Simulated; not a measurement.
# ErH2Li2Zn2P2, r2SCAN: a self-consistent calculation at fixed positions

Program: an electronic-structure code (development build), plane waves with its own PAW datasets. The cell is a stack of two films. It was generated, and needn't be a real material.

## Input

Lengths are in Å, energies in eV and positions fractional. Keys for the starting density, mixing and convergence are left out.

```yaml
crystal:
  lattice:
    - [3.862942, -0.076869, -0.065992]
    - [-1.864901, -3.38384, -0.048318]
    - [-0.185109, 0.263374, 11.004966]
  atoms:
    - { symbol: Er, position: [0.962262, 0.930416, 0.11863] }
    - { symbol: H, position: [0.318138, 0.61742, 0.179235] }
    - { symbol: H, position: [0.621826, 0.26743, 0.061134] }
    - { symbol: Li, position: [0.505766, 0.551032, 0.587321] }
    - { symbol: Li, position: [0.836729, 0.221983, 0.928901] }
    - { symbol: Zn, position: [0.822435, 0.208068, 0.413798] }
    - { symbol: Zn, position: [0.159569, 0.885326, 0.757] }
    - { symbol: P, position: [0.492208, 0.547591, 0.323982] }
    - { symbol: P, position: [0.816353, 0.205044, 0.673052] }
kpoints:
  mp_grid: { grid: [5, 5, 2], shift: [0.0, 0.0, 0.0] }
magnetization:
  spin_polarized: false
scf:
  occupations: { method: fermi_dirac }
  lower_state_search: standard
hamiltonian:
  pseudopotentials: { kind: paw }
  xc: r2scan
basis:
  ecutwfc: 500
```

## Result

- Free energy: -20711.0936 eV per cell, -2301.2326 eV per atom (its zero depends on the PAW datasets)
- Energy extrapolated to zero smearing: -20710.8876 eV per cell
- Valence electrons: 64
- k-points at the start of the run: 26
- Spin: not polarised

Electrons near each atom are the smooth valence density's integral over a sphere (radii in Å: Er 1.40, H 0.66, Li 1.40, Zn 1.40, P 1.39). The spheres may overlap, only waves up to 11 Å⁻¹ are summed, and the values aren't ionic charges.

| Atom | Electrons |
|---|---|
| Er 1 | 19.96 |
| H 2 | 0.66 |
| H 3 | 0.68 |
| Li 4 | 2.90 |
| Li 5 | 2.73 |
| Zn 6 | 11.22 |
| Zn 7 | 11.29 |
| P 8 | 4.55 |
| P 9 | 4.59 |

Long-wave Fourier components of the smooth valence density, as its integral over the cell times exp(-iG·r), in electrons:

| h k l | d, Å | Re | Im |
|---|---|---|---|
| 0 0 1 | 10.991 | 3.27 | -7.27 |
| 0 0 2 | 5.496 | -5.75 | -10.3 |
| 0 0 3 | 3.664 | -5.38 | -27.8 |
| 0 1 0 | 3.417 | 19.6 | 0.76 |
| 1 0 0 | 3.417 | 20.8 | 7.83 |
| 1 0 -1 | 3.312 | -0.72 | 0.99 |
| 0 1 -1 | 3.307 | 13.5 | 12.2 |
| 1 -1 0 | 3.307 | 7.09 | -2.04 |
| 0 1 1 | 3.221 | 7.75 | 8.22 |
| 1 0 1 | 3.216 | 21.1 | -8.48 |
| 1 -1 -1 | 3.171 | 4.33 | 2.26 |
| 1 -1 1 | 3.162 | 21.3 | -18.2 |
| 1 0 -2 | 2.972 | 0.96 | 21.0 |
| 0 1 -2 | 2.965 | -16.5 | 0.20 |

This state isn't known to be the ground state.
